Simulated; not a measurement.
# Au2Ag2Te4, PBE: a self-consistent calculation at fixed positions

Program: an electronic-structure code (development build), plane waves with its own PAW datasets. The cell is strained, with displaced atoms. It was generated, and needn't be a real material.

## Input

Lengths are in Å, energies in eV and positions fractional. Keys for the starting density, mixing and convergence are left out.

```yaml
crystal:
  lattice:
    - [5.145871, -0.200388, 0.052645]
    - [-0.172817, 4.557439, 0.102483]
    - [0.081622, 0.172272, 7.244071]
  atoms:
    - { symbol: Au, position: [0.008007, 0.057896, 0.986706] }
    - { symbol: Au, position: [0.006521, 0.996976, 0.508619] }
    - { symbol: Ag, position: [0.462073, 0.546197, 0.975981] }
    - { symbol: Ag, position: [0.518194, 0.503415, 0.51438] }
    - { symbol: Te, position: [0.64551, 0.021503, 0.228724] }
    - { symbol: Te, position: [0.317741, 0.982581, 0.754671] }
    - { symbol: Te, position: [0.098566, 0.496026, 0.279105] }
    - { symbol: Te, position: [0.867053, 0.544242, 0.740485] }
kpoints:
  mp_grid: { grid: [4, 4, 3], shift: [0.0, 0.5, 0.0] }
magnetization:
  spin_polarized: false
scf:
  occupations: { method: fermi_dirac }
  lower_state_search: "off"
hamiltonian:
  pseudopotentials: { kind: paw }
  xc: pbe
basis:
  ecutwfc: 420
```

## Result

- Free energy: -69395.2891 eV per cell, -8674.4111 eV per atom (its zero depends on the PAW datasets)
- Energy extrapolated to zero smearing: -69395.2265 eV per cell
- Valence electrons: 140
- k-points at the start of the run: 24
- Spin: not polarised

Electrons near each atom are the smooth valence density's integral over a sphere (radii in Å: Au 1.40, Ag 1.40, Te 1.40). The spheres may overlap, only waves up to 11 Å⁻¹ are summed, and the values aren't ionic charges.

| Atom | Electrons |
|---|---|
| Au 1 | 18.18 |
| Au 2 | 18.10 |
| Ag 3 | 18.15 |
| Ag 4 | 18.20 |
| Te 5 | 14.18 |
| Te 6 | 14.52 |
| Te 7 | 14.13 |
| Te 8 | 14.31 |

Long-wave Fourier components of the smooth valence density, as its integral over the cell times exp(-iG·r), in electrons:

| h k l | d, Å | Re | Im |
|---|---|---|---|
| 0 0 1 | 7.237 | -1.27 | 6.92 |
| 1 0 0 | 5.133 | 5.71 | -2.88 |
| 0 1 0 | 4.543 | -1.11 | 2.47 |
| 1 0 1 | 4.236 | 2.12 | -4.59 |
| 1 0 -1 | 4.140 | -7.83 | -2.91 |
| 0 1 1 | 3.933 | -2.08 | -2.91 |
| 0 1 -1 | 3.768 | 10.5 | -0.45 |
| 0 0 2 | 3.618 | 12.1 | 2.79 |
| 1 -1 0 | 3.541 | 25.7 | 4.21 |
| 1 1 0 | 3.278 | 25.7 | -8.41 |
| 1 -1 -1 | 3.207 | -30.6 | 2.57 |
| 1 -1 1 | 3.156 | 26.7 | 22.1 |
| 1 1 1 | 3.044 | 28.3 | 2.79 |
| 1 0 2 | 2.992 | 1.63 | -0.38 |

This state isn't known to be the ground state.
